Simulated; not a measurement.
# C3Ta2Ho2, r2SCAN: a self-consistent calculation at fixed positions

Program: an electronic-structure code (development build), plane waves with its own PAW datasets. The cell is a known structure type with other elements put in, at an estimated volume. It was generated, and needn't be a real material.

## Input

Lengths are in Å, energies in eV and positions fractional. Keys for the starting density, mixing and convergence are left out.

```yaml
crystal:
  lattice:
    - [0.0, 3.314757, 0.0]
    - [5.798303, -1.657378, 0.0]
    - [2.08086, 0.0, -5.254842]
  atoms:
    - { symbol: C, position: [0.7501, 0.5002, 0.7278] }
    - { symbol: C, position: [0.2499, 0.4998, 0.2722] }
    - { symbol: C, position: [0.0, 0.0, 0.0] }
    - { symbol: Ta, position: [0.1511, 0.3022, 0.6689] }
    - { symbol: Ta, position: [0.8489, 0.6978, 0.3311] }
    - { symbol: Ho, position: [0.3902, 0.7804, 0.8301] }
    - { symbol: Ho, position: [0.6098, 0.2196, 0.1699] }
kpoints:
  mp_grid: { grid: [6, 4, 4], shift: [0.0, 0.0, 0.0] }
magnetization:
  spin_polarized: false
scf:
  occupations: { method: gaussian, width: 0.2083 }
  lower_state_search: standard
hamiltonian:
  pseudopotentials: { kind: paw }
  xc: r2scan
basis:
  ecutwfc: 500
```

## Result

- Free energy: -43302.4541 eV per cell, -6186.0649 eV per atom (its zero depends on the PAW datasets)
- Energy extrapolated to zero smearing: -43302.1935 eV per cell
- Valence electrons: 80
- k-points at the start of the run: 52
- Spin: not polarised

Electrons near each atom are the smooth valence density's integral over a sphere (radii in Å: C 1.06, Ta 1.40, Ho 1.40). The spheres may overlap, only waves up to 11 Å⁻¹ are summed, and the values aren't ionic charges.

| Atom | Electrons |
|---|---|
| C 1 | 4.06 |
| C 2 | 4.06 |
| C 3 | 4.04 |
| Ta 4 | 11.75 |
| Ta 5 | 11.75 |
| Ho 6 | 19.11 |
| Ho 7 | 19.11 |

Long-wave Fourier components of the smooth valence density, as its integral over the cell times exp(-iG·r), in electrons:

| h k l | d, Å | Re | Im |
|---|---|---|---|
| 0 1 0 | 5.391 | -3.28 | 0.00 |
| 0 0 1 | 5.255 | 9.78 | 0.00 |
| 0 1 1 | 4.734 | -3.14 | 0.00 |
| 0 1 -1 | 3.217 | 20.9 | 0.00 |
| 1 0 0 | 3.168 | -10.9 | 0.00 |
| 1 -1 0 | 3.168 | -10.9 | 0.00 |
| 0 2 1 | 2.865 | -20.5 | 0.00 |
| 1 0 1 | 2.853 | 7.80 | 0.00 |
| 1 -1 -1 | 2.853 | 7.80 | 0.00 |
| 0 1 2 | 2.803 | -24.9 | 0.00 |
| 0 2 0 | 2.696 | -25.7 | 0.00 |
| 0 0 2 | 2.627 | -20.7 | 0.00 |
| 1 -1 1 | 2.592 | -27.3 | 0.00 |
| 1 0 -1 | 2.592 | -27.3 | 0.00 |

This state isn't known to be the ground state.
